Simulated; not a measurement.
# Fe4C4O12, PBE +U: a self-consistent calculation at fixed positions

Program: an electronic-structure code (development build), plane waves with its own PAW datasets. The cell matches entry 9015056 of the Crystallography Open Database, at 1.024 times its volume per atom.

## Input

Lengths are in Å, energies in eV and positions fractional. Keys for the starting density, mixing and convergence are left out.

```yaml
crystal:
  lattice:
    - [0.0, 2.53390555, 8.42498703]
    - [4.38885389, 0.0, 0.0]
    - [0.0, -2.53390555, 4.21249351]
  atoms:
    - { symbol: Fe, position: [0.0, 0.0, 0.0] }
    - { symbol: Fe, position: [0.5, 0.5, 0.0] }
    - { symbol: Fe, position: [0.0, 0.5, 0.5] }
    - { symbol: Fe, position: [0.5, 0.0, 0.5] }
    - { symbol: C, position: [0.25, 0.0, 0.25] }
    - { symbol: C, position: [0.75, 0.5, 0.25] }
    - { symbol: C, position: [0.25, 0.5, 0.75] }
    - { symbol: C, position: [0.75, 0.0, 0.75] }
    - { symbol: O, position: [0.25, 0.2898, 0.25] }
    - { symbol: O, position: [0.75, 0.7898, 0.25] }
    - { symbol: O, position: [0.3949, 0.8551, 0.9602] }
    - { symbol: O, position: [0.8949, 0.3551, 0.9602] }
    - { symbol: O, position: [0.1051, 0.8551, 0.5398] }
    - { symbol: O, position: [0.6051, 0.3551, 0.5398] }
    - { symbol: O, position: [0.25, 0.2102, 0.75] }
    - { symbol: O, position: [0.75, 0.7102, 0.75] }
    - { symbol: O, position: [0.1051, 0.6449, 0.0398] }
    - { symbol: O, position: [0.6051, 0.1449, 0.0398] }
    - { symbol: O, position: [0.3949, 0.6449, 0.4602] }
    - { symbol: O, position: [0.8949, 0.1449, 0.4602] }
kpoints:
  mp_grid: { grid: [3, 4, 5], shift: [0.5, 0.0, 0.0] }
magnetization:
  spin_polarized: true
scf:
  occupations: { method: cold, width: 0.226 }
hamiltonian:
  pseudopotentials: { kind: paw }
  xc: pbe
  hubbard:
    projectors: all-electron-ortho-atomic
    sites:
      - { species: Fe, l: d, u_eff: 4.4 }
      - { species: O, l: p, u_eff: 3.29 }
basis:
  ecutwfc: 420
```

## Result

- Free energy: -25697.6827 eV per cell, -1284.8841 eV per atom (its zero depends on the PAW datasets)
- Energy extrapolated to zero smearing: -25697.6827 eV per cell
- Valence electrons: 152
- k-points at the start of the run: 24
- Spin: collinear, with every site's spin moment under 0.01 μB

Electrons near each atom are the smooth valence density's integral over a sphere (radii in Å: Fe 1.40, C 1.06, O 0.95). The spheres may overlap, only waves up to 11 Å⁻¹ are summed, and the values aren't ionic charges.

| Atom | Electrons |
|---|---|
| Fe 1 | 17.30 |
| Fe 2 | 17.30 |
| Fe 3 | 17.30 |
| Fe 4 | 17.30 |
| C 5 | 6.13 |
| C 6 | 6.13 |
| C 7 | 6.13 |
| C 8 | 6.13 |
| O 9 | 6.15 |
| O 10 | 6.15 |
| O 11 | 6.15 |
| O 12 | 6.15 |
| O 13 | 6.15 |
| O 14 | 6.15 |
| O 15 | 6.15 |
| O 16 | 6.15 |
| O 17 | 6.15 |
| O 18 | 6.15 |
| O 19 | 6.15 |
| O 20 | 6.15 |

Long-wave Fourier components of the smooth valence density, as its integral over the cell times exp(-iG·r), in electrons:

| h k l | d, Å | Re | Im |
|---|---|---|---|
| 1 1 1 | 3.257 | 29.6 | 0.00 |
| 1 -1 1 | 3.257 | 29.6 | 0.00 |
| 2 0 0 | 3.257 | 29.6 | 0.00 |
| 3 1 1 | 2.430 | 53.6 | 0.00 |
| 3 -1 1 | 2.430 | 53.6 | 0.00 |
| 2 0 2 | 2.430 | 53.6 | 0.00 |
| 0 2 0 | 2.194 | 23.0 | 0.00 |
| 1 1 -1 | 2.194 | 23.0 | 0.00 |
| 1 -1 -1 | 2.194 | 23.0 | 0.00 |
| 4 0 2 | 2.106 | -8.74 | 0.00 |
| 2 2 1 | 1.946 | -28.5 | 0.00 |
| 2 -2 1 | 1.946 | 28.5 | 0.00 |
| 3 1 0 | 1.946 | 28.5 | 0.00 |
| 3 -1 0 | 1.946 | -28.5 | 0.00 |

This state isn't known to be the ground state.
